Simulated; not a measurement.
# SrP2Fe2, a composed functional: a self-consistent calculation at fixed positions

Program: an electronic-structure code (development build), plane waves with its own PAW datasets. The cell is a known structure type with other elements put in, at an estimated volume. It was generated, and needn't be a real material.

## Input

Lengths are in Å, energies in eV and positions fractional. Keys for the starting density, mixing and convergence are left out.

```yaml
crystal:
  lattice:
    - [0.0, 3.9016, 0.0]
    - [3.9016, 0.0, 0.0]
    - [1.9508, 1.9508, -6.311468]
  atoms:
    - { symbol: Sr, position: [0.0, 0.0, 0.0] }
    - { symbol: P, position: [0.357, 0.357, 0.286] }
    - { symbol: P, position: [0.643, 0.643, 0.714] }
    - { symbol: Fe, position: [0.75, 0.25, 0.5] }
    - { symbol: Fe, position: [0.25, 0.75, 0.5] }
kpoints:
  mp_grid: { grid: [5, 5, 3], shift: [0.0, 0.0, 0.5] }
magnetization:
  spin_polarized: false
scf:
  occupations: { method: cold, width: 0.1268 }
  lower_state_search: "off"
hamiltonian:
  pseudopotentials: { kind: paw }
  xc: { exchange: r2scan, correlation: pbesol }
basis:
  ecutwfc: 500
```

## Result

- Free energy: -14067.2141 eV per cell, -2813.4428 eV per atom (its zero depends on the PAW datasets)
- Energy extrapolated to zero smearing: -14067.2168 eV per cell
- Valence electrons: 52
- k-points at the start of the run: 24
- Spin: not polarised

Electrons near each atom are the smooth valence density's integral over a sphere (radii in Å: Sr 1.40, P 1.39, Fe 1.40). The spheres may overlap, only waves up to 11 Å⁻¹ are summed, and the values aren't ionic charges.

| Atom | Electrons |
|---|---|
| Sr 1 | 8.00 |
| P 2 | 4.73 |
| P 3 | 4.73 |
| Fe 4 | 15.81 |
| Fe 5 | 15.81 |

Long-wave Fourier components of the smooth valence density, as its integral over the cell times exp(-iG·r), in electrons:

| h k l | d, Å | Re | Im |
|---|---|---|---|
| 0 0 1 | 6.311 | -23.3 | 0.00 |
| 0 1 0 | 3.728 | 2.42 | 0.00 |
| 0 1 1 | 3.728 | 2.42 | 0.00 |
| 1 0 0 | 3.728 | 2.42 | 0.00 |
| 1 0 1 | 3.728 | 2.42 | 0.00 |
| 0 0 2 | 3.156 | 24.7 | 0.00 |
| 0 1 2 | 2.861 | 7.17 | 0.00 |
| 0 1 -1 | 2.861 | 7.17 | 0.00 |
| 1 0 2 | 2.861 | 7.17 | 0.00 |
| 1 0 -1 | 2.861 | 7.17 | 0.00 |
| 1 1 1 | 2.759 | -14.6 | 0.00 |
| 1 -1 0 | 2.759 | -14.6 | 0.00 |
| 1 1 0 | 2.528 | 23.7 | 0.00 |
| 1 1 2 | 2.528 | 23.7 | 0.00 |

This state isn't known to be the ground state.
